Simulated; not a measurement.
# CrF3Co, a composed functional: a self-consistent calculation at fixed positions

Program: an electronic-structure code (development build), plane waves with its own PAW datasets. The cell is a known structure type with other elements put in, then strained and with its atoms displaced. It was generated, and needn't be a real material.

## Input

Lengths are in Å, energies in eV and positions fractional. Keys for the starting density, mixing and convergence are left out.

```yaml
crystal:
  lattice:
    - [3.545422, 0.017942, -0.085937]
    - [0.017942, 3.478492, -0.04903]
    - [-0.085937, -0.04903, 3.464202]
  atoms:
    - { symbol: Cr, position: [0.965895, 0.999061, 0.990403], spin: 3.0 }
    - { symbol: F, position: [0.01213, 0.542559, 0.507568] }
    - { symbol: F, position: [0.509032, 0.035736, 0.504291] }
    - { symbol: F, position: [0.496211, 0.505543, 0.996755] }
    - { symbol: Co, position: [0.56801, 0.496648, 0.465945], spin: -3.0 }
kpoints:
  mp_grid: { grid: [5, 5, 5], shift: [0, 0, 0] }
magnetization:
  spin_polarized: true
scf:
  occupations: { method: fermi_dirac }
hamiltonian:
  pseudopotentials: { kind: paw }
  xc:
    exchange: pbe
    correlation: pbe
    exx: { coeff: 0.21, omega: 0.206 }
basis:
  ecutwfc: 420
```

## Result

- Free energy: -10920.0360 eV per cell, -2184.0072 eV per atom (its zero depends on the PAW datasets)
- Energy extrapolated to zero smearing: -10920.0350 eV per cell
- Valence electrons: 52
- k-points at the start of the run: 63
- Spin: collinear
- Total spin moment of the cell: about 2.0 μB

Electrons near each atom are the smooth valence density's integral over a sphere (radii in Å: Cr 1.40, F 0.96, Co 1.39). The spheres may overlap, only waves up to 11 Å⁻¹ are summed, and the values aren't ionic charges. The spin moments are the program's own, from other spheres that don't overlap.

| Atom | Electrons | Spin moment, μB |
|---|---|---|
| Cr 1 | 13.10 | 4.01 |
| F 2 | 7.06 | -0.06 |
| F 3 | 7.03 | -0.06 |
| F 4 | 7.03 | -0.06 |
| Co 5 | 20.63 | -2.23 |

Long-wave Fourier components of the smooth valence density, as its integral over the cell times exp(-iG·r), in electrons:

| h k l | d, Å | Re | Im |
|---|---|---|---|
| 1 0 0 | 3.542 | -7.92 | 7.58 |
| 0 1 0 | 3.477 | -8.75 | 0.23 |
| 0 0 1 | 3.460 | -8.52 | -1.65 |
| 1 0 -1 | 2.538 | 12.7 | -5.60 |
| 1 1 0 | 2.493 | 14.2 | 0.32 |
| 0 1 -1 | 2.488 | 14.6 | -2.46 |
| 1 -1 0 | 2.470 | 13.7 | -4.62 |
| 0 1 1 | 2.419 | 14.2 | 2.93 |
| 1 0 1 | 2.417 | 14.1 | -0.14 |
| 1 1 -1 | 2.077 | 11.3 | 4.57 |
| 1 -1 -1 | 2.024 | 11.3 | 9.02 |
| 1 -1 1 | 1.997 | 9.27 | 5.58 |
| 1 1 1 | 1.972 | 8.59 | 1.03 |
| 2 0 0 | 1.771 | 21.6 | -4.86 |

This state isn't known to be the ground state.
